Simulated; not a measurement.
# NiBe2Se4, PBE: a self-consistent calculation at fixed positions

Program: an electronic-structure code (development build), plane waves with its own PAW datasets. The cell is a known structure type with other elements put in, then strained and with its atoms displaced. It was generated, and needn't be a real material.

## Input

Lengths are in Å, energies in eV and positions fractional. Keys for the starting density, mixing and convergence are left out.

```yaml
crystal:
  lattice:
    - [0.044265, 3.216575, 0.051651]
    - [2.952177, -1.568736, -0.046591]
    - [0.370891, -0.169619, -11.299938]
  atoms:
    - { symbol: Ni, position: [0.987872, 0.99303, 0.998065] }
    - { symbol: Be, position: [0.953958, 0.891364, 0.748275] }
    - { symbol: Be, position: [0.037286, 0.098161, 0.253912] }
    - { symbol: Se, position: [0.305416, 0.654891, 0.646222] }
    - { symbol: Se, position: [0.642114, 0.31366, 0.3604] }
    - { symbol: Se, position: [0.315228, 0.703502, 0.105192] }
    - { symbol: Se, position: [0.670755, 0.327837, 0.889978] }
kpoints:
  mp_grid: { grid: [6, 6, 2], shift: [0.5, 0.5, 0.0] }
magnetization:
  spin_polarized: false
scf:
  occupations: { method: fermi_dirac }
  lower_state_search: "off"
hamiltonian:
  pseudopotentials: { kind: paw }
  xc: pbe
basis:
  ecutwfc: 420
```

## Result

- Free energy: -27901.0869 eV per cell, -3985.8696 eV per atom (its zero depends on the PAW datasets)
- Energy extrapolated to zero smearing: -27901.0226 eV per cell
- Valence electrons: 86
- k-points at the start of the run: 36
- Spin: not polarised

Electrons near each atom are the smooth valence density's integral over a sphere (radii in Å: Ni 1.38, Be 1.31, Se 1.40). The spheres may overlap, only waves up to 11 Å⁻¹ are summed, and the values aren't ionic charges.

| Atom | Electrons |
|---|---|
| Ni 1 | 18.74 |
| Be 2 | 2.33 |
| Be 3 | 2.19 |
| Se 4 | 15.12 |
| Se 5 | 15.08 |
| Se 6 | 15.51 |
| Se 7 | 15.45 |

Long-wave Fourier components of the smooth valence density, as its integral over the cell times exp(-iG·r), in electrons:

| h k l | d, Å | Re | Im |
|---|---|---|---|
| 0 0 1 | 11.293 | 22.3 | 0.98 |
| 0 0 2 | 5.646 | 13.5 | 0.89 |
| 0 0 3 | 3.764 | 26.5 | -1.36 |
| 0 1 0 | 2.971 | -4.16 | 0.42 |
| 0 1 1 | 2.902 | 10.3 | -0.40 |
| 1 0 0 | 2.861 | -5.30 | -1.09 |
| 0 1 -1 | 2.845 | 16.2 | 5.01 |
| 0 0 4 | 2.823 | -23.4 | 1.01 |
| 1 -1 0 | 2.795 | -10.7 | -2.30 |
| 1 0 -1 | 2.779 | 10.2 | -0.48 |
| 1 0 1 | 2.768 | 14.2 | 2.99 |
| 1 -1 -1 | 2.743 | 12.9 | -0.55 |
| 1 -1 1 | 2.684 | 5.42 | 0.11 |
| 0 1 2 | 2.674 | 48.1 | 0.85 |

This state isn't known to be the ground state.
